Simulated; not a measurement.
# Pd2Si2O, PBEsol: a self-consistent calculation at fixed positions

Program: an electronic-structure code (development build), plane waves with its own PAW datasets. The cell is a known structure type with other elements put in, at an estimated volume. It was generated, and needn't be a real material.

## Input

Lengths are in Å, energies in eV and positions fractional. Keys for the starting density, mixing and convergence are left out.

```yaml
crystal:
  lattice:
    - [0.0, 3.826401, 0.0]
    - [3.826401, 0.0, 0.0]
    - [1.9132, 1.9132, -4.609157]
  atoms:
    - { symbol: Pd, position: [0.75, 0.25, 0.5] }
    - { symbol: Pd, position: [0.25, 0.75, 0.5] }
    - { symbol: Si, position: [0.3887, 0.3887, 0.2226] }
    - { symbol: Si, position: [0.6113, 0.6113, 0.7774] }
    - { symbol: O, position: [0.0, 0.0, 0.0] }
kpoints:
  mp_grid: { grid: [5, 5, 4], shift: [0.5, 0.5, 0.5] }
magnetization:
  spin_polarized: false
scf:
  occupations: { method: cold, width: 0.0182 }
  lower_state_search: "off"
hamiltonian:
  pseudopotentials: { kind: paw }
  xc: pbesol
basis:
  ecutwfc: 420
```

## Result

- Free energy: -15614.2841 eV per cell, -3122.8568 eV per atom (its zero depends on the PAW datasets)
- Energy extrapolated to zero smearing: -15614.2840 eV per cell
- Valence electrons: 50
- k-points at the start of the run: 30
- Spin: not polarised

Electrons near each atom are the smooth valence density's integral over a sphere (radii in Å: Pd 1.40, Si 1.40, O 0.95). The spheres may overlap, only waves up to 11 Å⁻¹ are summed, and the values aren't ionic charges.

| Atom | Electrons |
|---|---|
| Pd 1 | 17.82 |
| Pd 2 | 17.82 |
| Si 3 | 4.16 |
| Si 4 | 4.16 |
| O 5 | 5.30 |

Long-wave Fourier components of the smooth valence density, as its integral over the cell times exp(-iG·r), in electrons:

| h k l | d, Å | Re | Im |
|---|---|---|---|
| 0 0 1 | 4.609 | -23.3 | 0.00 |
| 0 1 0 | 3.534 | 2.50 | 0.00 |
| 0 1 1 | 3.534 | 2.50 | 0.00 |
| 1 0 0 | 3.534 | 2.50 | 0.00 |
| 1 0 1 | 3.534 | 2.50 | 0.00 |
| 1 1 1 | 2.706 | -15.5 | 0.00 |
| 1 -1 0 | 2.706 | -15.6 | 0.00 |
| 0 1 2 | 2.396 | 4.06 | 0.00 |
| 0 1 -1 | 2.396 | 4.06 | 0.00 |
| 1 0 2 | 2.396 | 4.06 | 0.00 |
| 1 0 -1 | 2.396 | 4.06 | 0.00 |
| 1 1 0 | 2.333 | 21.8 | 0.00 |
| 1 1 2 | 2.333 | 21.8 | 0.00 |
| 1 -1 1 | 2.333 | 21.8 | 0.00 |

This state isn't known to be the ground state.
